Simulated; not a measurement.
# Ag6Sn2, PBE: a self-consistent calculation at fixed positions

Program: an electronic-structure code (development build), plane waves with its own PAW datasets. The cell matches entry 9011118 of the Crystallography Open Database, at 1.007 times its volume per atom.

## Input

Lengths are in Å, energies in eV and positions fractional. Keys for the starting density, mixing and convergence are left out.

```yaml
crystal:
  lattice:
    - [5.982445, 0.0, 0.0]
    - [0.0, 4.79177, 0.0]
    - [0.0, 0.0, 5.196848]
  atoms:
    - { symbol: Ag, position: [0.0, 0.25, 0.6631] }
    - { symbol: Ag, position: [0.5, 0.25, 0.6631] }
    - { symbol: Ag, position: [0.5, 0.75, 0.3369] }
    - { symbol: Ag, position: [0.0, 0.75, 0.3369] }
    - { symbol: Ag, position: [0.25, 0.75, 0.8277] }
    - { symbol: Ag, position: [0.75, 0.25, 0.1723] }
    - { symbol: Sn, position: [0.25, 0.25, 0.1687] }
    - { symbol: Sn, position: [0.75, 0.75, 0.8313] }
kpoints:
  mp_grid: { grid: [3, 4, 4], shift: [0.5, 0.5, 0.5] }
magnetization:
  spin_polarized: false
scf:
  occupations: { method: fermi_dirac, width: 0.0336 }
  lower_state_search: "off"
hamiltonian:
  pseudopotentials: { kind: paw }
  xc: pbe
basis:
  ecutwfc: 420
```

## Result

- Free energy: -57591.8856 eV per cell, -7198.9857 eV per atom (its zero depends on the PAW datasets)
- Energy extrapolated to zero smearing: -57591.8806 eV per cell
- Valence electrons: 142
- k-points at the start of the run: 8
- Spin: not polarised

Electrons near each atom are the smooth valence density's integral over a sphere (radii in Å: Ag 1.40, Sn 1.40). The spheres may overlap, only waves up to 11 Å⁻¹ are summed, and the values aren't ionic charges.

| Atom | Electrons |
|---|---|
| Ag 1 | 18.09 |
| Ag 2 | 18.09 |
| Ag 3 | 18.09 |
| Ag 4 | 18.09 |
| Ag 5 | 18.09 |
| Ag 6 | 18.09 |
| Sn 7 | 12.24 |
| Sn 8 | 12.24 |

Long-wave Fourier components of the smooth valence density, as its integral over the cell times exp(-iG·r), in electrons:

| h k l | d, Å | Re | Im |
|---|---|---|---|
| 0 0 1 | 5.197 | -7.58 | 0.00 |
| 1 0 1 | 3.923 | 8.87 | 0.00 |
| 1 0 -1 | 3.923 | -8.87 | 0.00 |
| 1 1 0 | 3.740 | 9.70 | 0.00 |
| 1 -1 0 | 3.740 | -9.70 | 0.00 |
| 0 1 1 | 3.523 | 7.03 | 0.00 |
| 0 1 -1 | 3.523 | -7.03 | 0.00 |
| 1 1 1 | 3.036 | 3.91 | 0.00 |
| 1 1 -1 | 3.036 | 3.91 | 0.00 |
| 1 -1 1 | 3.036 | -3.91 | 0.00 |
| 1 -1 -1 | 3.036 | -3.91 | 0.00 |
| 2 0 0 | 2.991 | 8.98 | 0.00 |
| 0 0 2 | 2.598 | -40.6 | 0.00 |
| 2 0 1 | 2.592 | -40.6 | 0.00 |

This state isn't known to be the ground state.
